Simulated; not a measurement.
# Y4Ge4Al4, PBE: a self-consistent calculation at fixed positions

Program: an electronic-structure code (development build), plane waves with its own PAW datasets. The cell is disordered. It was generated, and needn't be a real material.

## Input

Lengths are in Å, energies in eV and positions fractional. Keys for the starting density, mixing and convergence are left out.

```yaml
crystal:
  lattice:
    - [7.10204, -0.592174, 0.412361]
    - [1.021604, 6.317827, -0.295325]
    - [-0.454031, -0.720523, 5.734607]
  atoms:
    - { symbol: "Y", position: [0.422354, 0.227147, 0.667229] }
    - { symbol: "Y", position: [0.82386, 0.876283, 0.633518] }
    - { symbol: "Y", position: [0.580313, 0.033374, 0.130505] }
    - { symbol: "Y", position: [0.815074, 0.474613, 0.985633] }
    - { symbol: Ge, position: [0.506897, 0.648608, 0.30205] }
    - { symbol: Ge, position: [0.111662, 0.273864, 0.324182] }
    - { symbol: Ge, position: [0.79026, 0.295306, 0.489795] }
    - { symbol: Ge, position: [0.218619, 0.859627, 0.469483] }
    - { symbol: Al, position: [0.198907, 0.563682, 0.121107] }
    - { symbol: Al, position: [0.141691, 0.580168, 0.692104] }
    - { symbol: Al, position: [0.979839, 0.925055, 0.172553] }
    - { symbol: Al, position: [0.459111, 0.728523, 0.732868] }
kpoints:
  mp_grid: { grid: [3, 3, 3], shift: [0.0, 0.5, 0.0] }
magnetization:
  spin_polarized: false
scf:
  occupations: { method: gaussian, width: 0.0285 }
  lower_state_search: "off"
hamiltonian:
  pseudopotentials: { kind: paw }
  xc: pbe
basis:
  ecutwfc: 420
```

## Result

- Free energy: -34725.2761 eV per cell, -2893.7730 eV per atom (its zero depends on the PAW datasets)
- Energy extrapolated to zero smearing: -34725.2741 eV per cell
- Valence electrons: 112
- k-points at the start of the run: 14
- Spin: not polarised

Electrons near each atom are the smooth valence density's integral over a sphere (radii in Å: Y 1.40, Ge 1.40, Al 1.40). The spheres may overlap, only waves up to 11 Å⁻¹ are summed, and the values aren't ionic charges.

| Atom | Electrons |
|---|---|
| Y 1 | 8.96 |
| Y 2 | 8.97 |
| Y 3 | 8.99 |
| Y 4 | 8.90 |
| Ge 5 | 13.13 |
| Ge 6 | 13.11 |
| Ge 7 | 13.04 |
| Ge 8 | 13.32 |
| Al 9 | 2.34 |
| Al 10 | 2.36 |
| Al 11 | 2.24 |
| Al 12 | 2.32 |

Long-wave Fourier components of the smooth valence density, as its integral over the cell times exp(-iG·r), in electrons:

| h k l | d, Å | Re | Im |
|---|---|---|---|
| 1 0 0 | 7.119 | -3.62 | 5.06 |
| 0 1 0 | 6.284 | 0.49 | -5.65 |
| 0 0 1 | 5.702 | -28.3 | -16.8 |
| 1 1 0 | 4.893 | 5.15 | -15.2 |
| 0 1 -1 | 4.662 | -7.42 | -1.26 |
| 1 -1 0 | 4.548 | -8.37 | 3.53 |
| 1 0 1 | 4.457 | -11.9 | 11.4 |
| 1 0 -1 | 4.444 | 1.94 | 7.27 |
| 1 1 -1 | 3.997 | 2.31 | 10.3 |
| 0 1 1 | 3.888 | -6.66 | 6.96 |
| 1 -1 1 | 3.810 | 19.3 | -0.92 |
| 2 0 0 | 3.559 | -7.25 | -1.77 |
| 1 1 1 | 3.483 | -37.4 | 4.53 |
| 1 -1 -1 | 3.346 | -17.4 | 0.10 |

This state isn't known to be the ground state.
